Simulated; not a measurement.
# CdK4P2, a composed functional: a self-consistent calculation at fixed positions

Program: an electronic-structure code (development build), plane waves with its own PAW datasets. The cell is a known structure type with other elements put in, at an estimated volume, with no exact symmetry. It was generated, and needn't be a real material.

## Input

Lengths are in Å, energies in eV and positions fractional. Keys for the starting density, mixing and convergence are left out.

```yaml
crystal:
  lattice:
    - [3.01607714, 5.60924426, -0.08941457]
    - [-3.25202505, 5.74546819, -0.00766976]
    - [-3.30280242, 1.87181466, 10.61484223]
  atoms:
    - { symbol: Cd, position: [0.021895, 0.036688, 0.014316] }
    - { symbol: K, position: [0.378299, 0.220319, 0.178827] }
    - { symbol: K, position: [0.624555, 0.796469, 0.831558] }
    - { symbol: P, position: [0.101064, 0.772519, 0.259118] }
    - { symbol: P, position: [0.891923, 0.233241, 0.721989] }
    - { symbol: K, position: [0.20133, 0.592336, 0.641825] }
    - { symbol: K, position: [0.790599, 0.393735, 0.399975] }
kpoints:
  mp_grid: { grid: [4, 4, 2], shift: [0.0, 0.0, 0.0] }
magnetization:
  spin_polarized: false
scf:
  occupations: { method: cold, width: 0.119 }
  lower_state_search: "off"
hamiltonian:
  pseudopotentials: { kind: paw }
  xc: { exchange: rpbe, correlation: pbe }
basis:
  ecutwfc: 420
```

## Result

- Free energy: -15949.8428 eV per cell, -2278.5490 eV per atom (its zero depends on the PAW datasets)
- Energy extrapolated to zero smearing: -15949.8428 eV per cell
- Valence electrons: 66
- k-points at the start of the run: 20
- Spin: not polarised

Electrons near each atom are the smooth valence density's integral over a sphere (radii in Å: Cd 1.40, K 1.40, P 1.39). The spheres may overlap, only waves up to 11 Å⁻¹ are summed, and the values aren't ionic charges.

| Atom | Electrons |
|---|---|
| Cd 1 | 18.58 |
| K 2 | 7.79 |
| K 3 | 7.79 |
| P 4 | 4.10 |
| P 5 | 4.04 |
| K 6 | 7.79 |
| K 7 | 7.79 |

Long-wave Fourier components of the smooth valence density, as its integral over the cell times exp(-iG·r), in electrons:

| h k l | d, Å | Re | Im |
|---|---|---|---|
| 0 0 1 | 10.586 | 13.7 | -0.43 |
| 1 1 0 | 5.602 | 14.8 | -5.26 |
| 0 1 1 | 5.514 | 16.4 | -4.52 |
| 1 1 1 | 5.312 | 8.95 | -6.65 |
| 0 0 2 | 5.293 | 1.70 | -3.73 |
| 1 0 0 | 5.284 | 17.2 | -2.03 |
| 0 1 0 | 5.245 | 9.70 | -4.62 |
| 1 0 -1 | 5.149 | 13.2 | -2.76 |
| 1 1 -1 | 4.655 | 4.20 | -2.81 |
| 0 1 2 | 4.599 | 7.54 | -6.91 |
| 1 0 1 | 4.395 | 4.91 | -4.14 |
| 1 1 2 | 4.194 | 32.0 | -12.8 |
| 1 0 -2 | 4.171 | 34.6 | 5.42 |
| 0 1 -1 | 4.165 | 34.2 | 0.17 |

This state isn't known to be the ground state.
